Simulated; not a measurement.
# Cs4S6, revPBE: a self-consistent calculation at fixed positions

Program: an electronic-structure code (development build), plane waves with its own PAW datasets. The cell is a known structure type with other elements put in, at an estimated volume. It was generated, and needn't be a real material.

## Input

Lengths are in Å, energies in eV and positions fractional. Keys for the starting density, mixing and convergence are left out.

```yaml
crystal:
  lattice:
    - [3.90724, 5.560322, 0.0]
    - [3.90724, -5.560322, 0.0]
    - [0.0, 0.0, -8.074801]
  atoms:
    - { symbol: Cs, position: [0.5735, 0.4265, 0.3256] }
    - { symbol: Cs, position: [0.4265, 0.5735, 0.8256] }
    - { symbol: Cs, position: [0.0987, 0.9013, 0.0452] }
    - { symbol: Cs, position: [0.9013, 0.0987, 0.5452] }
    - { symbol: S, position: [0.7895, 0.2105, 0.0] }
    - { symbol: S, position: [0.2105, 0.7895, 0.5] }
    - { symbol: S, position: [0.0644, 0.397, 0.1651] }
    - { symbol: S, position: [0.9356, 0.603, 0.6651] }
    - { symbol: S, position: [0.603, 0.9356, 0.1651] }
    - { symbol: S, position: [0.397, 0.0644, 0.6651] }
kpoints:
  mp_grid: { grid: [3, 3, 3], shift: [0.0, 0.0, 0.5] }
magnetization:
  spin_polarized: false
scf:
  occupations: { method: fermi_dirac, width: 0.0425 }
  lower_state_search: "off"
hamiltonian:
  pseudopotentials: { kind: paw }
  xc: revpbe
basis:
  ecutwfc: 420
```

## Result

- Free energy: -28145.1992 eV per cell, -2814.5199 eV per atom (its zero depends on the PAW datasets)
- Energy extrapolated to zero smearing: -28145.1992 eV per cell
- Valence electrons: 72
- k-points at the start of the run: 8
- Spin: not polarised

Electrons near each atom are the smooth valence density's integral over a sphere (radii in Å: Cs 1.40, S 1.32). The spheres may overlap, only waves up to 11 Å⁻¹ are summed, and the values aren't ionic charges.

| Atom | Electrons |
|---|---|
| Cs 1 | 6.70 |
| Cs 2 | 6.70 |
| Cs 3 | 6.71 |
| Cs 4 | 6.71 |
| S 5 | 5.15 |
| S 6 | 5.15 |
| S 7 | 5.20 |
| S 8 | 5.20 |
| S 9 | 5.20 |
| S 10 | 5.20 |

Long-wave Fourier components of the smooth valence density, as its integral over the cell times exp(-iG·r), in electrons:

| h k l | d, Å | Re | Im |
|---|---|---|---|
| 0 1 0 | 6.394 | 2.71 | 0.00 |
| 1 0 0 | 6.394 | 2.71 | 0.00 |
| 1 -1 0 | 5.560 | -6.32 | 0.00 |
| 0 1 1 | 5.013 | -4.38 | -0.58 |
| 0 1 -1 | 5.013 | 4.38 | -0.58 |
| 1 0 1 | 5.013 | 4.38 | 0.58 |
| 1 0 -1 | 5.013 | -4.38 | 0.58 |
| 1 -1 1 | 4.580 | 2.35 | 5.76 |
| 1 -1 -1 | 4.580 | -2.35 | 5.76 |
| 0 0 2 | 4.037 | 2.50 | -11.1 |
| 1 1 0 | 3.907 | 10.7 | 0.00 |
| 0 1 2 | 3.414 | 10.1 | -9.37 |
| 0 1 -2 | 3.414 | 10.1 | 9.37 |
| 1 0 2 | 3.414 | 10.1 | -9.37 |

This state isn't known to be the ground state.
